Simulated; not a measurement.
# Si3Pt9Li3, PBE: a self-consistent calculation at fixed positions

Program: an electronic-structure code (development build), plane waves with its own PAW datasets. The cell is a known structure type with other elements put in, then strained and with its atoms displaced. It was generated, and needn't be a real material.

## Input

Lengths are in Å, energies in eV and positions fractional. Keys for the starting density, mixing and convergence are left out.

```yaml
crystal:
  lattice:
    - [4.849373, 8.364417, -0.091092]
    - [-4.765965, 8.316261, -0.055579]
    - [-0.010643, -0.025378, 2.856505]
  atoms:
    - { symbol: Si, position: [0.992508, 0.999374, 0.487462] }
    - { symbol: Si, position: [0.31469, 0.355426, 0.912988] }
    - { symbol: Si, position: [0.642563, 0.655982, 0.01514] }
    - { symbol: Pt, position: [0.52338, 0.325143, 0.497813] }
    - { symbol: Pt, position: [0.320787, 0.152965, 0.574362] }
    - { symbol: Pt, position: [0.161974, 0.522166, 0.470168] }
    - { symbol: Pt, position: [0.837519, 0.650166, 0.442063] }
    - { symbol: Pt, position: [0.47164, 0.838044, 0.551021] }
    - { symbol: Pt, position: [0.683532, 0.468716, 0.578281] }
    - { symbol: Li, position: [0.3231, 0.701909, 0.985705] }
    - { symbol: Li, position: [0.666018, 0.983768, 0.983884] }
    - { symbol: Li, position: [0.976171, 0.333905, 0.985323] }
    - { symbol: Pt, position: [0.820176, 0.166809, 0.985909] }
    - { symbol: Pt, position: [0.200431, 0.97217, 0.015106] }
    - { symbol: Pt, position: [0.993297, 0.837219, 0.005928] }
kpoints:
  mp_grid: { grid: [2, 2, 6], shift: [0.0, 0.5, 0.5] }
magnetization:
  spin_polarized: false
scf:
  occupations: { method: fermi_dirac, width: 0.0369 }
  lower_state_search: "off"
hamiltonian:
  pseudopotentials: { kind: paw }
  xc: pbe
basis:
  ecutwfc: 420
```

## Result

- Free energy: -115232.1146 eV per cell, -7682.1410 eV per atom (its zero depends on the PAW datasets)
- Energy extrapolated to zero smearing: -115232.1005 eV per cell
- Valence electrons: 183
- k-points at the start of the run: 12
- Spin: not polarised

Electrons near each atom are the smooth valence density's integral over a sphere (radii in Å: Si 1.40, Pt 1.40, Li 1.40). The spheres may overlap, only waves up to 11 Å⁻¹ are summed, and the values aren't ionic charges.

| Atom | Electrons |
|---|---|
| Si 1 | 5.78 |
| Si 2 | 5.59 |
| Si 3 | 5.59 |
| Pt 4 | 17.19 |
| Pt 5 | 17.17 |
| Pt 6 | 17.45 |
| Pt 7 | 17.13 |
| Pt 8 | 17.44 |
| Pt 9 | 17.49 |
| Li 10 | 3.03 |
| Li 11 | 2.56 |
| Li 12 | 2.65 |
| Pt 13 | 17.43 |
| Pt 14 | 17.28 |
| Pt 15 | 17.46 |

Long-wave Fourier components of the smooth valence density, as its integral over the cell times exp(-iG·r), in electrons:

| h k l | d, Å | Re | Im |
|---|---|---|---|
| 1 0 0 | 8.366 | -0.44 | -0.39 |
| 1 1 0 | 8.339 | 6.74 | -3.97 |
| 0 1 0 | 8.294 | 1.45 | 1.60 |
| 2 1 0 | 4.834 | 11.9 | 40.7 |
| 1 -1 0 | 4.807 | 6.65 | -40.3 |
| 1 2 0 | 4.792 | 22.2 | -33.8 |
| 2 0 0 | 4.183 | -10.6 | 5.23 |
| 2 2 0 | 4.170 | -4.21 | 6.78 |
| 0 2 0 | 4.147 | 2.48 | 5.18 |
| 3 1 0 | 3.165 | 10.5 | 2.39 |
| 3 2 0 | 3.161 | 0.23 | 8.44 |
| 2 -1 0 | 3.153 | 4.38 | 3.48 |
| 2 3 0 | 3.142 | 5.35 | -3.31 |
| 1 -2 0 | 3.142 | 3.02 | 2.33 |

This state isn't known to be the ground state.
